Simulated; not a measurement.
# Al2O8P2, a composed functional: a self-consistent calculation at fixed positions

Program: an electronic-structure code (development build), plane waves with its own PAW datasets. The cell is a slab in vacuum. It was generated, and needn't be a real material.

## Input

Lengths are in Å, energies in eV and positions fractional. Keys for the starting density, mixing and convergence are left out.

```yaml
crystal:
  lattice:
    - [4.921294, 0.0, 0.0]
    - [0.148899, -7.039751, 0.0]
    - [0.0, 0.0, 21.67437762]
  atoms:
    - { symbol: Al, position: [0.214508, 0.747428, 0.50623366] }
    - { symbol: Al, position: [0.816417, 0.238872, 0.59531172] }
    - { symbol: O, position: [0.251194, 0.836224, 0.57704061] }
    - { symbol: O, position: [0.76786, 0.341658, 0.52522284] }
    - { symbol: O, position: [0.140816, 0.164171, 0.60783188] }
    - { symbol: O, position: [0.89079, 0.667429, 0.49801631] }
    - { symbol: P, position: [0.309337, 0.016257, 0.39453687] }
    - { symbol: P, position: [0.737146, 0.493287, 0.48501744] }
    - { symbol: O, position: [0.581074, 0.053931, 0.39216812] }
    - { symbol: O, position: [0.435827, 0.553932, 0.49788022] }
    - { symbol: O, position: [0.276411, 0.948026, 0.46519011] }
    - { symbol: O, position: [0.726751, 0.445343, 0.41789369] }
kpoints:
  mp_grid: { grid: [4, 3, 1], shift: [0.5, 0.5, 0.0] }
magnetization:
  spin_polarized: false
scf:
  occupations: { method: cold, width: 0.0202 }
  lower_state_search: "off"
hamiltonian:
  pseudopotentials: { kind: paw }
  xc: { exchange: { rpbe: 0.35, rpw86: 0.65 }, correlation: lyp }
efield:
  axis: 3
  dipole_correction: true
basis:
  ecutwfc: 420
```

## Result

- Free energy: -7201.7740 eV per cell, -600.1478 eV per atom (its zero depends on the PAW datasets)
- Energy extrapolated to zero smearing: -7201.7739 eV per cell
- Valence electrons: 64
- k-points at the start of the run: 6
- Spin: not polarised

Electrons near each atom are the smooth valence density's integral over a sphere (radii in Å: Al 1.40, O 0.95, P 1.39). The spheres may overlap, only waves up to 11 Å⁻¹ are summed, and the values aren't ionic charges.

| Atom | Electrons |
|---|---|
| Al 1 | 5.08 |
| Al 2 | 3.12 |
| O 3 | 5.47 |
| O 4 | 6.17 |
| O 5 | 5.49 |
| O 6 | 6.06 |
| P 7 | 7.27 |
| P 8 | 11.07 |
| O 9 | 5.93 |
| O 10 | 5.95 |
| O 11 | 5.89 |
| O 12 | 5.78 |

Long-wave Fourier components of the smooth valence density, as its integral over the cell times exp(-iG·r), in electrons:

| h k l | d, Å | Re | Im |
|---|---|---|---|
| 0 0 1 | 21.674 | -57.4 | -2.46 |
| 0 0 2 | 10.837 | 40.6 | 3.92 |
| 0 0 3 | 7.225 | -20.6 | -3.91 |
| 0 1 0 | 7.040 | 0.23 | -0.32 |
| 0 1 1 | 6.695 | 2.64 | -2.13 |
| 0 1 -1 | 6.695 | 1.75 | -0.46 |
| 0 1 2 | 5.904 | -8.58 | 6.12 |
| 0 1 -2 | 5.904 | -7.58 | 4.22 |
| 0 0 4 | 5.419 | 4.99 | 2.74 |
| 0 1 3 | 5.042 | 14.4 | -9.33 |
| 0 1 -3 | 5.042 | 14.0 | -8.76 |
| 1 0 0 | 4.920 | -3.56 | -0.51 |
| 1 0 1 | 4.798 | 8.87 | 6.63 |
| 1 0 -1 | 4.798 | -2.77 | -7.18 |

This state isn't known to be the ground state.
